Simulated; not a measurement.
# Sb4Tm2, PBE: a self-consistent calculation at fixed positions

Program: an electronic-structure code (development build), plane waves with its own PAW datasets. The cell is a known structure type with other elements put in, at an estimated volume. It was generated, and needn't be a real material.

## Input

Lengths are in Å, energies in eV and positions fractional. Keys for the starting density, mixing and convergence are left out.

```yaml
crystal:
  lattice:
    - [-2.57146, 4.030922, 4.406809]
    - [5.14292, 0.0, 0.0]
    - [2.57146, 4.030922, -4.406809]
  atoms:
    - { symbol: Sb, position: [0.205, 0.167, 0.871] }
    - { symbol: Sb, position: [0.629, 0.167, 0.295] }
    - { symbol: Sb, position: [0.795, 0.833, 0.129] }
    - { symbol: Sb, position: [0.371, 0.833, 0.705] }
    - { symbol: Tm, position: [0.81, 0.56, 0.69] }
    - { symbol: Tm, position: [0.19, 0.44, 0.31] }
kpoints:
  mp_grid: { grid: [3, 4, 3], shift: [0.5, 0.0, 0.5] }
magnetization:
  spin_polarized: false
scf:
  occupations: { method: gaussian, width: 0.0131 }
  lower_state_search: "off"
hamiltonian:
  pseudopotentials: { kind: paw }
  xc: pbe
basis:
  ecutwfc: 420
```

## Result

- Free energy: -51762.4981 eV per cell, -8627.0830 eV per atom (its zero depends on the PAW datasets)
- Energy extrapolated to zero smearing: -51762.4964 eV per cell
- Valence electrons: 106
- k-points at the start of the run: 14
- Spin: not polarised

Electrons near each atom are the smooth valence density's integral over a sphere (radii in Å: Sb 1.40, Tm 1.40). The spheres may overlap, only waves up to 11 Å⁻¹ are summed, and the values aren't ionic charges.

| Atom | Electrons |
|---|---|
| Sb 1 | 13.08 |
| Sb 2 | 13.08 |
| Sb 3 | 13.08 |
| Sb 4 | 13.08 |
| Tm 5 | 20.77 |
| Tm 6 | 20.77 |

Long-wave Fourier components of the smooth valence density, as its integral over the cell times exp(-iG·r), in electrons:

| h k l | d, Å | Re | Im |
|---|---|---|---|
| 0 0 1 | 5.949 | -4.52 | 0.00 |
| 1 0 0 | 5.949 | 4.52 | 0.00 |
| 0 1 0 | 4.442 | -12.0 | 0.00 |
| 1 -1 -1 | 4.442 | -12.0 | 0.00 |
| 1 0 -1 | 4.407 | 4.20 | 0.00 |
| 1 0 1 | 4.031 | 2.37 | 0.00 |
| 0 1 -1 | 3.091 | 29.4 | 0.00 |
| 1 1 0 | 3.091 | -29.4 | 0.00 |
| 1 -1 -2 | 3.091 | 29.4 | 0.00 |
| 2 -1 -1 | 3.091 | -29.4 | 0.00 |
| 0 1 2 | 2.985 | 44.8 | 0.00 |
| 1 1 1 | 2.985 | 44.8 | 0.00 |
| 1 -1 1 | 2.985 | 44.8 | 0.00 |
| 2 -1 0 | 2.985 | 44.8 | 0.00 |

This state isn't known to be the ground state.
